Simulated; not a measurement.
# Se2LaSc, ωPBEh: a self-consistent calculation at fixed positions

Program: an electronic-structure code (development build), plane waves with its own PAW datasets. The cell is a known structure type with other elements put in, at an estimated volume. It was generated, and needn't be a real material.

## Input

Lengths are in Å, energies in eV and positions fractional. Keys for the starting density, mixing and convergence are left out.

```yaml
crystal:
  lattice:
    - [3.924544, 0.0, 0.0]
    - [-1.962272, 3.398758, 0.0]
    - [0.0, -2.265836, 7.424398]
  atoms:
    - { symbol: Se, position: [0.2322, 0.4644, 0.6966] }
    - { symbol: Se, position: [0.7678, 0.5356, 0.3034] }
    - { symbol: La, position: [0.5, 0.0, 0.5] }
    - { symbol: Sc, position: [0.0, 0.0, 0.0] }
kpoints:
  mp_grid: { grid: [3, 3, 1], shift: [0, 0, 0] }
magnetization:
  spin_polarized: false
scf:
  occupations: { method: methfessel_paxton, width: 0.0704 }
hamiltonian:
  pseudopotentials: { kind: paw }
  xc: wpbeh
basis:
  ecutwfc: 420
```

## Result

The hybrid ran on the mesh above. Its free energy and density were then corrected to a 5×6×3 mesh, by adding the change that a PBE run showed between the two meshes.

- Free energy: -19331.3626 eV per cell, -4832.8406 eV per atom (its zero depends on the PAW datasets)
- Valence electrons: 54
- k-points at the start of the run: 4
- Spin: not polarised

Electrons near each atom are the smooth valence density's integral over a sphere (radii in Å: Se 1.40, La 1.40, Sc 1.40). The spheres may overlap, only waves up to 11 Å⁻¹ are summed, and the values aren't ionic charges.

| Atom | Electrons |
|---|---|
| Se 1 | 15.34 |
| Se 2 | 15.34 |
| La 3 | 8.56 |
| Sc 4 | 9.18 |

Long-wave Fourier components of the smooth valence density, as its integral over the cell times exp(-iG·r), in electrons:

| h k l | d, Å | Re | Im |
|---|---|---|---|
| 0 0 1 | 7.424 | -9.17 | 0.00 |
| 0 0 2 | 3.712 | -6.44 | 0.00 |
| 1 0 0 | 3.360 | 4.54 | 0.00 |
| 0 1 -1 | 3.360 | 4.53 | 0.00 |
| 1 -1 0 | 3.360 | 4.55 | 0.00 |
| 1 0 -1 | 3.251 | -11.3 | 0.00 |
| 1 -1 1 | 3.251 | -11.3 | 0.00 |
| 0 1 0 | 3.251 | -11.3 | 0.00 |
| 0 1 -2 | 2.901 | 29.0 | 0.00 |
| 1 0 1 | 2.901 | 29.0 | 0.00 |
| 1 -1 -1 | 2.901 | 29.0 | 0.00 |
| 0 1 1 | 2.702 | 13.2 | 0.00 |
| 1 0 -2 | 2.702 | 13.2 | 0.00 |
| 1 -1 2 | 2.702 | 13.2 | 0.00 |

This state isn't known to be the ground state.
